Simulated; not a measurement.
# Se4CrHf, PBEsol: a self-consistent calculation at fixed positions

Program: an electronic-structure code (development build), plane waves with its own PAW datasets. The cell is a known structure type with other elements put in, at an estimated volume. It was generated, and needn't be a real material.

## Input

Lengths are in Å, energies in eV and positions fractional. Keys for the starting density, mixing and convergence are left out.

```yaml
crystal:
  lattice:
    - [6.080194, 0.0, 0.0]
    - [0.0, 3.657087, 0.0]
    - [0.0, 0.0, 6.179869]
  atoms:
    - { symbol: Se, position: [0.25, 0.0, 0.33] }
    - { symbol: Se, position: [0.75, 0.0, 0.67] }
    - { symbol: Cr, position: [0.0, 0.0, 0.0] }
    - { symbol: Se, position: [0.25, 0.5, 0.83] }
    - { symbol: Se, position: [0.75, 0.5, 0.17] }
    - { symbol: Hf, position: [0.0, 0.5, 0.5] }
kpoints:
  mp_grid: { grid: [3, 5, 3], shift: [0.0, 0.5, 0.5] }
magnetization:
  spin_polarized: false
scf:
  occupations: { method: fermi_dirac }
  lower_state_search: "off"
hamiltonian:
  pseudopotentials: { kind: paw }
  xc: pbesol
basis:
  ecutwfc: 420
```

## Result

- Free energy: -40648.0250 eV per cell, -6774.6708 eV per atom (its zero depends on the PAW datasets)
- Energy extrapolated to zero smearing: -40647.9019 eV per cell
- Valence electrons: 104
- k-points at the start of the run: 15
- Spin: not polarised

Electrons near each atom are the smooth valence density's integral over a sphere (radii in Å: Se 1.40, Cr 1.40, Hf 1.40). The spheres may overlap, only waves up to 11 Å⁻¹ are summed, and the values aren't ionic charges.

| Atom | Electrons |
|---|---|
| Se 1 | 15.11 |
| Se 2 | 15.11 |
| Cr 3 | 13.22 |
| Se 4 | 15.01 |
| Se 5 | 15.01 |
| Hf 6 | 24.21 |

Long-wave Fourier components of the smooth valence density, as its integral over the cell times exp(-iG·r), in electrons:

| h k l | d, Å | Re | Im |
|---|---|---|---|
| 0 0 1 | 6.180 | -10.7 | 0.00 |
| 1 0 0 | 6.080 | 35.5 | 0.00 |
| 1 0 1 | 4.334 | -9.72 | 0.00 |
| 1 0 -1 | 4.334 | -9.66 | 0.00 |
| 0 1 0 | 3.657 | -8.96 | 0.00 |
| 0 1 1 | 3.147 | 5.92 | 0.00 |
| 0 1 -1 | 3.147 | 5.92 | 0.00 |
| 1 1 0 | 3.134 | -8.24 | 0.00 |
| 1 -1 0 | 3.134 | -8.24 | 0.00 |
| 0 0 2 | 3.090 | 3.45 | 0.00 |
| 2 0 0 | 3.040 | -17.0 | 0.00 |
| 1 1 1 | 2.795 | -11.0 | 0.00 |
| 1 1 -1 | 2.795 | 61.7 | 0.00 |
| 1 -1 1 | 2.795 | -11.0 | 0.00 |

This state isn't known to be the ground state.
